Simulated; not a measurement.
# NaRb3, PBE: a self-consistent calculation at fixed positions

Program: an electronic-structure code (development build), plane waves with its own PAW datasets. The cell is a known structure type with other elements put in, then strained and with its atoms displaced. It was generated, and needn't be a real material.

## Input

Lengths are in Å, energies in eV and positions fractional. Keys for the starting density, mixing and convergence are left out.

```yaml
crystal:
  lattice:
    - [5.28749, 0.008144, -0.0123]
    - [0.008144, 5.263994, -0.01411]
    - [-0.0123, -0.01411, 5.269244]
  atoms:
    - { symbol: Na, position: [0.97222, 0.025111, 0.042703] }
    - { symbol: Rb, position: [0.973284, 0.538144, 0.499107] }
    - { symbol: Rb, position: [0.536297, 0.994259, 0.518178] }
    - { symbol: Rb, position: [0.496957, 0.476163, 0.994364] }
kpoints:
  mp_grid: { grid: [4, 4, 4], shift: [0.5, 0.0, 0.5] }
magnetization:
  spin_polarized: false
scf:
  occupations: { method: fermi_dirac }
  lower_state_search: "off"
hamiltonian:
  pseudopotentials: { kind: paw }
  xc: pbe
basis:
  ecutwfc: 420
```

## Result

- Free energy: -11285.8881 eV per cell, -2821.4720 eV per atom (its zero depends on the PAW datasets)
- Energy extrapolated to zero smearing: -11285.8460 eV per cell
- Valence electrons: 36
- k-points at the start of the run: 32
- Spin: not polarised

Electrons near each atom are the smooth valence density's integral over a sphere (radii in Å: Na 1.40, Rb 1.40). The spheres may overlap, only waves up to 11 Å⁻¹ are summed, and the values aren't ionic charges.

| Atom | Electrons |
|---|---|
| Na 1 | 8.39 |
| Rb 2 | 7.51 |
| Rb 3 | 7.51 |
| Rb 4 | 7.51 |

Long-wave Fourier components of the smooth valence density, as its integral over the cell times exp(-iG·r), in electrons:

| h k l | d, Å | Re | Im |
|---|---|---|---|
| 1 0 0 | 5.287 | 1.29 | 3.82 |
| 0 0 1 | 5.269 | 1.09 | -1.15 |
| 0 1 0 | 5.264 | 1.50 | -0.42 |
| 1 0 -1 | 3.741 | 1.39 | 1.73 |
| 1 1 0 | 3.736 | 2.08 | 2.36 |
| 0 1 -1 | 3.734 | 1.95 | -1.83 |
| 1 -1 0 | 3.725 | 2.25 | 0.97 |
| 1 0 1 | 3.724 | 1.81 | -3.56 |
| 0 1 1 | 3.714 | 1.39 | -4.68 |
| 1 1 -1 | 3.058 | 19.0 | 1.78 |
| 1 -1 1 | 3.042 | 18.5 | 0.17 |
| 1 -1 -1 | 3.041 | 17.6 | 4.08 |
| 1 1 1 | 3.038 | 18.7 | -2.33 |
| 2 0 0 | 2.644 | 15.7 | 1.89 |

This state isn't known to be the ground state.
